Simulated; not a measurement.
# Mn2NpSi2, a composed functional: a self-consistent calculation at fixed positions

Program: an electronic-structure code (development build), plane waves with its own PAW datasets. The cell is a known structure type with other elements put in, at an estimated volume. It was generated, and needn't be a real material.

## Input

Lengths are in Å, energies in eV and positions fractional. Keys for the starting density, mixing and convergence are left out.

```yaml
crystal:
  lattice:
    - [0.0, 4.131891, 0.0]
    - [4.131891, 0.0, 0.0]
    - [2.065946, 2.065946, -4.970817]
  atoms:
    - { symbol: Mn, position: [0.75, 0.25, 0.5] }
    - { symbol: Mn, position: [0.25, 0.75, 0.5] }
    - { symbol: Np, position: [0.0, 0.0, 0.0] }
    - { symbol: Si, position: [0.3881, 0.3881, 0.2238] }
    - { symbol: Si, position: [0.6119, 0.6119, 0.7762] }
kpoints:
  mp_grid: { grid: [5, 5, 4], shift: [0.0, 0.0, 0.0] }
magnetization:
  spin_polarized: false
scf:
  occupations: { method: fermi_dirac }
  lower_state_search: standard
hamiltonian:
  pseudopotentials: { kind: paw }
  xc: { exchange: r2scan, correlation: pbe }
basis:
  ecutwfc: 500
```

## Result

- Free energy: -23653.4785 eV per cell, -4730.6957 eV per atom (its zero depends on the PAW datasets)
- Energy extrapolated to zero smearing: -23653.3143 eV per cell
- Valence electrons: 53
- k-points at the start of the run: 33
- Spin: not polarised

Electrons near each atom are the smooth valence density's integral over a sphere (radii in Å: Mn 1.40, Np 1.40, Si 1.40). The spheres may overlap, only waves up to 11 Å⁻¹ are summed, and the values aren't ionic charges.

| Atom | Electrons |
|---|---|
| Mn 1 | 14.56 |
| Mn 2 | 14.56 |
| Np 3 | 11.94 |
| Si 4 | 3.76 |
| Si 5 | 3.76 |

Long-wave Fourier components of the smooth valence density, as the integral over the cell of the density times exp(-iG·r), in electrons:

| h k l | d, Å | Re | Im |
|---|---|---|---|
| 0 0 1 | 4.971 | -14.5 | 0.00 |
| 0 1 0 | 3.816 | 5.80 | 0.00 |
| 0 1 1 | 3.816 | 5.80 | 0.00 |
| 1 0 0 | 3.816 | 5.80 | 0.00 |
| 1 0 1 | 3.816 | 5.80 | 0.00 |
| 1 1 1 | 2.922 | -12.3 | 0.00 |
| 1 -1 0 | 2.922 | -12.3 | 0.00 |
| 0 1 2 | 2.585 | 5.67 | 0.00 |
| 1 0 2 | 2.585 | 5.67 | 0.00 |
| 0 1 -1 | 2.585 | 5.67 | 0.00 |
| 1 0 -1 | 2.585 | 5.67 | 0.00 |
| 1 1 0 | 2.519 | 23.3 | 0.00 |
| 1 1 2 | 2.519 | 23.3 | 0.00 |
| 1 -1 1 | 2.519 | 23.3 | 0.00 |

This state isn't known to be the ground state. Spin polarisation was switched off, and a magnetic state may lie much lower.
